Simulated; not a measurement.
# BaMoP2O8, r2SCAN: a self-consistent calculation at fixed positions

Program: an electronic-structure code (development build), plane waves with its own PAW datasets. The cell is a slab in vacuum. It was generated, and needn't be a real material.

## Input

Lengths are in Å, energies in eV and positions fractional. Keys for the starting density, mixing and convergence are left out.

```yaml
crystal:
  lattice:
    - [9.222393, 0.0, 0.0]
    - [-1.230733, -4.695655, 0.0]
    - [0.0, 0.0, 20.24395426]
  atoms:
    - { symbol: Ba, position: [0.877151, 0.208605, 0.48950072] }
    - { symbol: Mo, position: [0.246992, 0.448226, 0.58012156] }
    - { symbol: P, position: [0.574339, 0.520168, 0.50591161] }
    - { symbol: P, position: [0.192112, 0.913238, 0.47559584] }
    - { symbol: O, position: [0.583428, 0.223555, 0.47704887] }
    - { symbol: O, position: [0.297207, 0.968059, 0.41987844] }
    - { symbol: O, position: [0.172237, 0.196336, 0.50307388] }
    - { symbol: O, position: [0.459759, 0.452483, 0.56228655] }
    - { symbol: O, position: [0.497004, 0.638515, 0.45238557] }
    - { symbol: O, position: [0.267579, 0.783966, 0.5262165] }
    - { symbol: O, position: [0.716796, 0.683415, 0.52888212] }
    - { symbol: O, position: [0.04683, 0.746224, 0.45439037] }
kpoints:
  mp_grid: { grid: [2, 4, 1], shift: [0.0, 0.5, 0.0] }
magnetization:
  spin_polarized: false
scf:
  occupations: { method: fermi_dirac }
  lower_state_search: "off"
hamiltonian:
  pseudopotentials: { kind: paw }
  xc: r2scan
efield:
  axis: 3
  dipole_correction: true
basis:
  ecutwfc: 500
```

## Result

- Free energy: -16996.4516 eV per cell, -1416.3710 eV per atom (its zero depends on the PAW datasets)
- Energy extrapolated to zero smearing: -16996.2451 eV per cell
- Valence electrons: 82
- k-points at the start of the run: 4
- Spin: not polarised

Electrons near each atom are the smooth valence density's integral over a sphere (radii in Å: Ba 1.40, Mo 1.40, P 1.39, O 0.95). The spheres may overlap, only waves up to 11 Å⁻¹ are summed, and the values aren't ionic charges.

| Atom | Electrons |
|---|---|
| Ba 1 | 7.29 |
| Mo 2 | 12.69 |
| P 3 | 10.51 |
| P 4 | 11.12 |
| O 5 | 5.76 |
| O 6 | 5.84 |
| O 7 | 5.94 |
| O 8 | 5.90 |
| O 9 | 5.80 |
| O 10 | 6.01 |
| O 11 | 6.01 |
| O 12 | 5.99 |

Long-wave Fourier components of the smooth valence density, as its integral over the cell times exp(-iG·r), in electrons:

| h k l | d, Å | Re | Im |
|---|---|---|---|
| 0 0 1 | 20.244 | -77.2 | 2.48 |
| 0 0 2 | 10.122 | 64.1 | -3.75 |
| 1 0 0 | 8.921 | -8.21 | -20.2 |
| 1 0 1 | 8.164 | 10.8 | 16.3 |
| 1 0 -1 | 8.164 | 4.17 | 18.8 |
| 0 0 3 | 6.748 | -46.3 | 3.31 |
| 1 0 2 | 6.693 | -11.0 | -8.21 |
| 1 0 -2 | 6.693 | 0.05 | -13.0 |
| 1 0 3 | 5.382 | 8.70 | -1.52 |
| 1 0 -3 | 5.382 | -3.51 | 5.07 |
| 0 0 4 | 5.061 | 27.9 | -1.49 |
| 0 1 0 | 4.696 | -10.7 | 1.86 |
| 1 -1 0 | 4.672 | 8.88 | 0.09 |
| 0 1 1 | 4.574 | 12.4 | -10.9 |

This state isn't known to be the ground state.
